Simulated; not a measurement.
# Ge2, r2SCAN: a self-consistent calculation at fixed positions

Program: an electronic-structure code (development build), plane waves with its own PAW datasets. The cell is a known structure type with other elements put in, at an estimated volume. It was generated, and needn't be a real material.

## Input

Lengths are in Å, energies in eV and positions fractional. Keys for the starting density, mixing and convergence are left out.

```yaml
crystal:
  lattice:
    - [0.0, 0.0, 2.844552]
    - [2.605438, -2.605429, 1.422276]
    - [2.605438, 2.605429, -1.422276]
  atoms:
    - { symbol: Ge, position: [0.0, 0.0, 0.0] }
    - { symbol: Ge, position: [0.75, 0.5, 0.5] }
kpoints:
  mp_grid: { grid: [7, 5, 5], shift: [0.0, 0.0, 0.0] }
magnetization:
  spin_polarized: false
scf:
  occupations: { method: gaussian, width: 0.2674 }
  lower_state_search: "off"
hamiltonian:
  pseudopotentials: { kind: paw }
  xc: r2scan
basis:
  ecutwfc: 500
```

## Result

- Free energy: -8605.1263 eV per cell, -4302.5632 eV per atom (its zero depends on the PAW datasets)
- Energy extrapolated to zero smearing: -8605.1127 eV per cell
- Valence electrons: 28
- k-points at the start of the run: 54
- Spin: not polarised

Electrons near each atom are the smooth valence density's integral over a sphere (radii in Å: Ge 1.40). The spheres may overlap, only waves up to 11 Å⁻¹ are summed, and the values aren't ionic charges.

| Atom | Electrons |
|---|---|
| Ge 1 | 12.78 |
| Ge 2 | 12.78 |

Long-wave Fourier components of the smooth valence density, as its integral over the cell times exp(-iG·r), in electrons:

| h k l | d, Å | Re | Im |
|---|---|---|---|
| 0 1 1 | 2.605 | 17.6 | 0.00 |
| 0 1 -1 | 2.605 | 17.7 | 0.00 |
| 1 0 0 | 2.497 | 8.60 | 8.60 |
| 1 0 -1 | 2.497 | 8.60 | -8.60 |
| 1 1 0 | 2.497 | 8.60 | -8.60 |
| 1 1 -1 | 2.497 | 8.60 | 8.60 |
| 0 0 2 | 1.842 | 13.6 | 0.00 |
| 0 2 0 | 1.842 | 13.6 | 0.00 |
| 1 0 1 | 1.803 | 6.63 | -6.63 |
| 1 0 -2 | 1.803 | 6.64 | 6.64 |
| 1 1 1 | 1.803 | 6.64 | 6.64 |
| 1 1 -2 | 1.803 | 6.64 | -6.64 |
| 1 2 0 | 1.803 | 6.64 | 6.64 |
| 1 2 -1 | 1.803 | 6.64 | -6.64 |

This state isn't known to be the ground state.
